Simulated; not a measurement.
# Cr2F6, PBE +U: a self-consistent calculation at fixed positions

Program: an electronic-structure code (development build), plane waves with its own PAW datasets. The cell matches entry 2102659 of the Crystallography Open Database, at 0.984 times its volume per atom.

## Input

Lengths are in Å, energies in eV and positions fractional. Keys for the starting density, mixing and convergence are left out.

```yaml
crystal:
  lattice:
    - [2.300801, 1.32837254, 4.36405729]
    - [-2.300801, 1.32837254, 4.36405729]
    - [0.0, -2.65673514, 4.36405729]
  atoms:
    - { symbol: Cr, position: [0.0, 0.0, 0.0] }
    - { symbol: Cr, position: [0.5, 0.5, 0.5] }
    - { symbol: F, position: [0.909, 0.591, 0.25] }
    - { symbol: F, position: [0.25, 0.909, 0.591] }
    - { symbol: F, position: [0.591, 0.25, 0.909] }
    - { symbol: F, position: [0.091, 0.409, 0.75] }
    - { symbol: F, position: [0.75, 0.091, 0.409] }
    - { symbol: F, position: [0.409, 0.75, 0.091] }
kpoints:
  mp_grid: { grid: [5, 5, 5], shift: [0.5, 0.5, 0.5] }
magnetization:
  spin_polarized: true
scf:
  occupations: { method: fermi_dirac }
hamiltonian:
  pseudopotentials: { kind: paw }
  xc: pbe
  hubbard:
    projectors: all-electron-ortho-atomic
    sites: [{ species: Cr, l: d, u_eff: 4.4 }]
basis:
  ecutwfc: 420
```

## Result

- Free energy: -11604.9106 eV per cell, -1450.6138 eV per atom (its zero depends on the PAW datasets)
- Energy extrapolated to zero smearing: -11604.9106 eV per cell
- Valence electrons: 70
- k-points at the start of the run: 63 (the crystal's symmetry wasn't imposed)
- Spin: collinear
- Total spin moment of the cell: about 6.0 μB

Electrons near each atom are the smooth valence density's integral over a sphere (radii in Å: Cr 1.40, F 0.96). The spheres may overlap, only waves up to 11 Å⁻¹ are summed, and the values aren't ionic charges. The spin moments are the program's own, from other spheres that don't overlap.

| Atom | Electrons | Spin moment, μB |
|---|---|---|
| Cr 1 | 14.69 | 2.37 |
| Cr 2 | 14.69 | 2.37 |
| F 3 | 6.81 | 0.01 |
| F 4 | 6.81 | 0.01 |
| F 5 | 6.81 | 0.01 |
| F 6 | 6.81 | 0.01 |
| F 7 | 6.81 | 0.01 |
| F 8 | 6.81 | 0.01 |

Long-wave Fourier components of the smooth valence density, as its integral over the cell times exp(-iG·r), in electrons:

| h k l | d, Å | Re | Im |
|---|---|---|---|
| 1 1 0 | 3.404 | 20.6 | 0.00 |
| 1 0 1 | 3.404 | 20.6 | 0.00 |
| 0 1 1 | 3.404 | 20.6 | 0.00 |
| 2 1 1 | 2.529 | 15.5 | 0.00 |
| 1 2 1 | 2.529 | 15.5 | 0.00 |
| 1 1 2 | 2.529 | 15.5 | 0.00 |
| 1 0 -1 | 2.301 | 1.48 | 0.00 |
| 0 1 -1 | 2.301 | 1.48 | 0.00 |
| 1 -1 0 | 2.301 | 1.48 | 0.00 |
| 2 2 2 | 2.182 | -11.8 | 0.00 |
| 2 1 0 | 2.035 | -21.2 | 0.00 |
| 1 2 0 | 2.035 | 21.2 | 0.00 |
| 0 1 2 | 2.035 | 21.2 | 0.00 |
| 1 0 2 | 2.035 | -21.2 | 0.00 |

This state isn't known to be the ground state.
